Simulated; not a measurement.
# Cl4S4Hg6, r2SCAN: a self-consistent calculation at fixed positions

Program: an electronic-structure code (development build), plane waves with its own PAW datasets. The cell is a crystal's, with a point defect. It was generated, and needn't be a real material. It carries a charge of -2 e.

## Input

Lengths are in Å, energies in eV and positions fractional. Keys for the starting density, mixing and convergence are left out.

```yaml
crystal:
  lattice:
    - [-4.496861, 4.486975, 4.79171]
    - [4.341323, -4.358235, 4.507432]
    - [4.442556, 4.30393, -4.662971]
  atoms:
    - { symbol: Cl, position: [0.041842, 0.038745, 0.041764] }
    - { symbol: Cl, position: [0.499937, 0.001665, 0.462687] }
    - { symbol: Cl, position: [0.461292, 0.50211, 0.003808] }
    - { symbol: S, position: [0.001403, 0.45118, 0.502771] }
    - { symbol: S, position: [0.545115, 0.53882, 0.539574] }
    - { symbol: Cl, position: [0.490857, 0.991809, 0.960368] }
    - { symbol: S, position: [0.958332, 0.499302, 0.995637] }
    - { symbol: S, position: [0.997298, 0.965696, 0.49221] }
    - { symbol: Hg, position: [0.244793, 0.545442, 0.290813] }
    - { symbol: Hg, position: [0.74805, 0.948659, 0.203944] }
    - { symbol: Hg, position: [0.299738, 0.254431, 0.555775] }
    - { symbol: Hg, position: [0.204153, 0.752543, 0.955496] }
    - { symbol: Hg, position: [0.547594, 0.30018, 0.244698] }
    - { symbol: Hg, position: [0.950484, 0.201792, 0.750481] }
kpoints:
  mp_grid: { grid: [3, 3, 3], shift: [0.5, 0.5, 0.5] }
magnetization:
  spin_polarized: false
scf:
  occupations: { method: cold, width: 0.1258 }
hamiltonian:
  pseudopotentials: { kind: paw }
  xc: r2scan
total_charge: -2
basis:
  ecutwfc: 500
```

## Result

- Free energy: -90911.1749 eV per cell, -6493.6553 eV per atom (its zero depends on the PAW datasets)
- Energy extrapolated to zero smearing: -90911.1698 eV per cell
- Valence electrons: 174
- k-points at the start of the run: 14
- Spin: not polarised

Electrons near each atom are the smooth valence density's integral over a sphere (radii in Å: Cl 1.28, S 1.32, Hg 1.40). The spheres may overlap, only waves up to 11 Å⁻¹ are summed, and the values aren't ionic charges.

| Atom | Electrons |
|---|---|
| Cl 1 | 6.24 |
| Cl 2 | 6.23 |
| Cl 3 | 6.25 |
| S 4 | 5.21 |
| S 5 | 5.37 |
| Cl 6 | 6.41 |
| S 7 | 5.45 |
| S 8 | 5.48 |
| Hg 9 | 18.64 |
| Hg 10 | 18.71 |
| Hg 11 | 18.59 |
| Hg 12 | 18.66 |
| Hg 13 | 18.67 |
| Hg 14 | 18.67 |

Long-wave Fourier components of the smooth valence density, as the integral over the cell of the density times exp(-iG·r), in electrons:

| h k l | d, Å | Re | Im |
|---|---|---|---|
| 1 0 -1 | 6.493 | -0.92 | -24.6 |
| 1 0 0 | 6.476 | -1.87 | -24.0 |
| 0 1 -1 | 6.297 | -1.82 | 23.6 |
| 0 1 0 | 6.276 | 1.27 | -23.5 |
| 1 -1 0 | 6.247 | 0.12 | 23.7 |
| 0 0 1 | 6.175 | 3.33 | -23.4 |
| 1 1 -1 | 4.646 | -23.6 | -0.12 |
| 1 -1 1 | 4.394 | -23.7 | -0.58 |
| 1 -1 -1 | 4.390 | -24.1 | -0.46 |
| 2 0 -1 | 3.810 | 18.9 | -32.0 |
| 1 1 -2 | 3.720 | -15.9 | -33.2 |
| 1 1 0 | 3.705 | 14.8 | 31.8 |
| 2 -1 -1 | 3.690 | -16.2 | 32.3 |
| 2 -1 0 | 3.688 | -14.0 | 33.6 |

This state isn't known to be the ground state.
